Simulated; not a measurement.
# B4Rh4, PBE: a self-consistent calculation at fixed positions

Program: an electronic-structure code (development build), plane waves with its own PAW datasets. The cell is a known structure type with other elements put in, then strained and with its atoms displaced. It was generated, and needn't be a real material.

## Input

Lengths are in Å, energies in eV and positions fractional. Keys for the starting density, mixing and convergence are left out.

```yaml
crystal:
  lattice:
    - [4.934568, -0.000524, -0.013207]
    - [-0.000317, 2.978684, 0.007035]
    - [-0.014468, 0.012767, 5.396426]
  atoms:
    - { symbol: B, position: [0.170751, 0.251674, 0.582674] }
    - { symbol: B, position: [0.319227, 0.737285, 0.067516] }
    - { symbol: B, position: [0.682332, 0.237266, 0.936502] }
    - { symbol: B, position: [0.829916, 0.762064, 0.428481] }
    - { symbol: Rh, position: [0.013739, 0.277796, 0.196204] }
    - { symbol: Rh, position: [0.500095, 0.774165, 0.697938] }
    - { symbol: Rh, position: [0.500509, 0.267503, 0.316348] }
    - { symbol: Rh, position: [0.991066, 0.722759, 0.809658] }
kpoints:
  mp_grid: { grid: [4, 6, 4], shift: [0.0, 0.0, 0.0] }
magnetization:
  spin_polarized: false
scf:
  occupations: { method: fermi_dirac, width: 0.0361 }
  lower_state_search: "off"
hamiltonian:
  pseudopotentials: { kind: paw }
  xc: pbe
basis:
  ecutwfc: 420
```

## Result

- Free energy: -26234.0305 eV per cell, -3279.2538 eV per atom (its zero depends on the PAW datasets)
- Energy extrapolated to zero smearing: -26234.0202 eV per cell
- Valence electrons: 80
- k-points at the start of the run: 52
- Spin: not polarised

Electrons near each atom are the smooth valence density's integral over a sphere (radii in Å: B 1.15, Rh 1.40). The spheres may overlap, only waves up to 11 Å⁻¹ are summed, and the values aren't ionic charges.

| Atom | Electrons |
|---|---|
| B 1 | 3.06 |
| B 2 | 3.06 |
| B 3 | 3.05 |
| B 4 | 3.02 |
| Rh 5 | 17.04 |
| Rh 6 | 16.99 |
| Rh 7 | 16.94 |
| Rh 8 | 17.09 |

Long-wave Fourier components of the smooth valence density, as its integral over the cell times exp(-iG·r), in electrons:

| h k l | d, Å | Re | Im |
|---|---|---|---|
| 0 0 1 | 5.396 | -0.27 | 0.38 |
| 1 0 0 | 4.934 | 0.21 | -0.37 |
| 1 0 -1 | 3.651 | 16.1 | 0.32 |
| 1 0 1 | 3.632 | 13.1 | -0.60 |
| 0 1 0 | 2.979 | -3.15 | -0.06 |
| 0 0 2 | 2.698 | -26.2 | 1.70 |
| 0 1 1 | 2.613 | -34.1 | 3.48 |
| 0 1 -1 | 2.603 | 31.5 | -1.31 |
| 1 -1 0 | 2.550 | -2.32 | 0.21 |
| 1 1 0 | 2.550 | -4.71 | 0.35 |
| 2 0 0 | 2.467 | 32.8 | -0.59 |
| 1 0 -2 | 2.373 | 2.56 | 0.96 |
| 1 0 2 | 2.362 | -3.28 | -0.36 |
| 1 -1 -1 | 2.312 | -3.11 | 2.66 |

This state isn't known to be the ground state.
